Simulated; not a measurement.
# Ga7Se8Ge, PBEsol: a self-consistent calculation at fixed positions

Program: an electronic-structure code (development build), plane waves with its own PAW datasets. The cell is a crystal's, with a point defect. It was generated, and needn't be a real material.

## Input

Lengths are in Å, energies in eV and positions fractional. Keys for the starting density, mixing and convergence are left out.

```yaml
crystal:
  lattice:
    - [3.707104, 0.012399, 0.020595]
    - [-1.842814, 3.291812, 0.001585]
    - [0.175459, 0.116891, 31.548368]
  atoms:
    - { symbol: Ga, position: [0.047022, 0.970361, 0.037192] }
    - { symbol: Ga, position: [0.081671, 0.995355, 0.538984] }
    - { symbol: Se, position: [0.628357, 0.318788, 0.923486] }
    - { symbol: Se, position: [0.286217, 0.64439, 0.428205] }
    - { symbol: Ga, position: [0.429629, 0.704178, 0.208825] }
    - { symbol: Ge, position: [0.662955, 0.34243, 0.713075] }
    - { symbol: Ga, position: [0.42859, 0.756772, 0.287862] }
    - { symbol: Ga, position: [0.742051, 0.359224, 0.784203] }
    - { symbol: Ga, position: [0.007078, 0.011337, 0.960051] }
    - { symbol: Ga, position: [0.895204, 0.952764, 0.468476] }
    - { symbol: Se, position: [0.851446, 0.949041, 0.169001] }
    - { symbol: Se, position: [0.95941, 0.879304, 0.675139] }
    - { symbol: Se, position: [0.992098, 0.92517, 0.330269] }
    - { symbol: Se, position: [0.065852, 0.044084, 0.817458] }
    - { symbol: Se, position: [0.607657, 0.278877, 0.084551] }
    - { symbol: Se, position: [0.395347, 0.684893, 0.583355] }
kpoints:
  mp_grid: { grid: [6, 6, 1], shift: [0.0, 0.0, 0.0] }
magnetization:
  spin_polarized: false
scf:
  occupations: { method: fermi_dirac }
  lower_state_search: "off"
hamiltonian:
  pseudopotentials: { kind: paw }
  xc: pbesol
basis:
  ecutwfc: 420
```

## Result

- Free energy: -73851.4790 eV per cell, -4615.7174 eV per atom (its zero depends on the PAW datasets)
- Energy extrapolated to zero smearing: -73851.4363 eV per cell
- Valence electrons: 233
- k-points at the start of the run: 20
- Spin: not polarised

Electrons near each atom are the smooth valence density's integral over a sphere (radii in Å: Ga 1.40, Se 1.40, Ge 1.40). The spheres may overlap, only waves up to 11 Å⁻¹ are summed, and the values aren't ionic charges.

| Atom | Electrons |
|---|---|
| Ga 1 | 11.97 |
| Ga 2 | 12.07 |
| Se 3 | 15.11 |
| Se 4 | 15.03 |
| Ga 5 | 12.83 |
| Ge 6 | 13.30 |
| Ga 7 | 12.11 |
| Ga 8 | 12.37 |
| Ga 9 | 12.18 |
| Ga 10 | 12.15 |
| Se 11 | 15.57 |
| Se 12 | 15.16 |
| Se 13 | 15.06 |
| Se 14 | 15.12 |
| Se 15 | 14.93 |
| Se 16 | 14.96 |

Long-wave Fourier components of the smooth valence density, as its integral over the cell times exp(-iG·r), in electrons:

| h k l | d, Å | Re | Im |
|---|---|---|---|
| 0 0 1 | 31.546 | -1.18 | 3.09 |
| 0 0 2 | 15.773 | -2.75 | -5.14 |
| 0 0 3 | 10.515 | -1.63 | -5.29 |
| 0 0 4 | 7.887 | 14.2 | 3.00 |
| 0 0 5 | 6.309 | -3.07 | 9.70 |
| 0 0 6 | 5.258 | -0.71 | 11.9 |
| 0 0 7 | 4.507 | -5.22 | -4.28 |
| 0 0 8 | 3.943 | -94.7 | 3.92 |
| 0 0 9 | 3.505 | 2.20 | -11.9 |
| 0 1 0 | 3.298 | 45.7 | 18.4 |
| 0 1 1 | 3.283 | 40.7 | -53.2 |
| 0 1 -1 | 3.278 | -31.0 | -33.7 |
| 1 0 0 | 3.241 | 22.8 | 13.3 |
| 0 1 2 | 3.233 | 19.6 | -8.07 |

This state isn't known to be the ground state.
